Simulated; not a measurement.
# K4CdS2, HSE06: a self-consistent calculation at fixed positions

Program: an electronic-structure code (development build), plane waves with its own PAW datasets. The cell is a known structure type with other elements put in, at an estimated volume. It was generated, and needn't be a real material.

## Input

Lengths are in Å, energies in eV and positions fractional. Keys for the starting density, mixing and convergence are left out.

```yaml
crystal:
  lattice:
    - [5.874533, 0.0, 0.0]
    - [-2.937267, 5.087496, 0.0]
    - [-2.937267, 1.695832, 9.36493]
  atoms:
    - { symbol: K, position: [0.20859, 0.79141, 0.62577] }
    - { symbol: K, position: [0.79141, 0.20859, 0.37423] }
    - { symbol: K, position: [0.39171, 0.60829, 0.17513] }
    - { symbol: K, position: [0.60829, 0.39171, 0.82487] }
    - { symbol: Cd, position: [0.0, 0.0, 0.0] }
    - { symbol: S, position: [0.0892, 0.9108, 0.2676] }
    - { symbol: S, position: [0.9108, 0.0892, 0.7324] }
kpoints:
  mp_grid: { grid: [2, 2, 1], shift: [0, 0, 0] }
magnetization:
  spin_polarized: false
scf:
  occupations: { method: fermi_dirac }
hamiltonian:
  pseudopotentials: { kind: paw }
  xc: hse06
basis:
  ecutwfc: 420
```

## Result

The hybrid ran on the mesh above. Its free energy and density were then corrected to a 4×4×2 mesh, by adding the change that a PBE run showed between the two meshes.

- Free energy: -16222.2549 eV per cell, -2317.4650 eV per atom (its zero depends on the PAW datasets)
- Valence electrons: 68
- k-points at the start of the run: 3
- Spin: not polarised

Electrons near each atom are the smooth valence density's integral over a sphere (radii in Å: K 1.40, Cd 1.40, S 1.32). The spheres may overlap, only waves up to 11 Å⁻¹ are summed, and the values aren't ionic charges.

| Atom | Electrons |
|---|---|
| K 1 | 7.81 |
| K 2 | 7.81 |
| K 3 | 7.81 |
| K 4 | 7.81 |
| Cd 5 | 18.69 |
| S 6 | 5.22 |
| S 7 | 5.22 |

Long-wave Fourier components of the smooth valence density, as its integral over the cell times exp(-iG·r), in electrons:

| h k l | d, Å | Re | Im |
|---|---|---|---|
| 0 0 1 | 9.365 | 13.8 | 0.00 |
| 0 1 0 | 5.006 | 17.9 | 0.00 |
| 1 -1 -1 | 5.006 | 17.9 | 0.00 |
| 1 0 0 | 5.006 | 17.9 | 0.00 |
| 0 1 1 | 4.783 | 11.7 | 0.00 |
| 1 0 -1 | 4.783 | 11.7 | 0.00 |
| 1 -1 0 | 4.783 | 11.7 | 0.00 |
| 0 0 2 | 4.683 | -0.23 | 0.00 |
| 0 1 -1 | 4.120 | 5.55 | 0.00 |
| 1 -1 -2 | 4.120 | 5.54 | 0.00 |
| 1 0 1 | 4.120 | 5.55 | 0.00 |
| 0 1 2 | 3.771 | 31.3 | 0.00 |
| 1 0 -2 | 3.771 | 31.3 | 0.00 |
| 1 -1 1 | 3.771 | 31.3 | 0.00 |

This state isn't known to be the ground state.
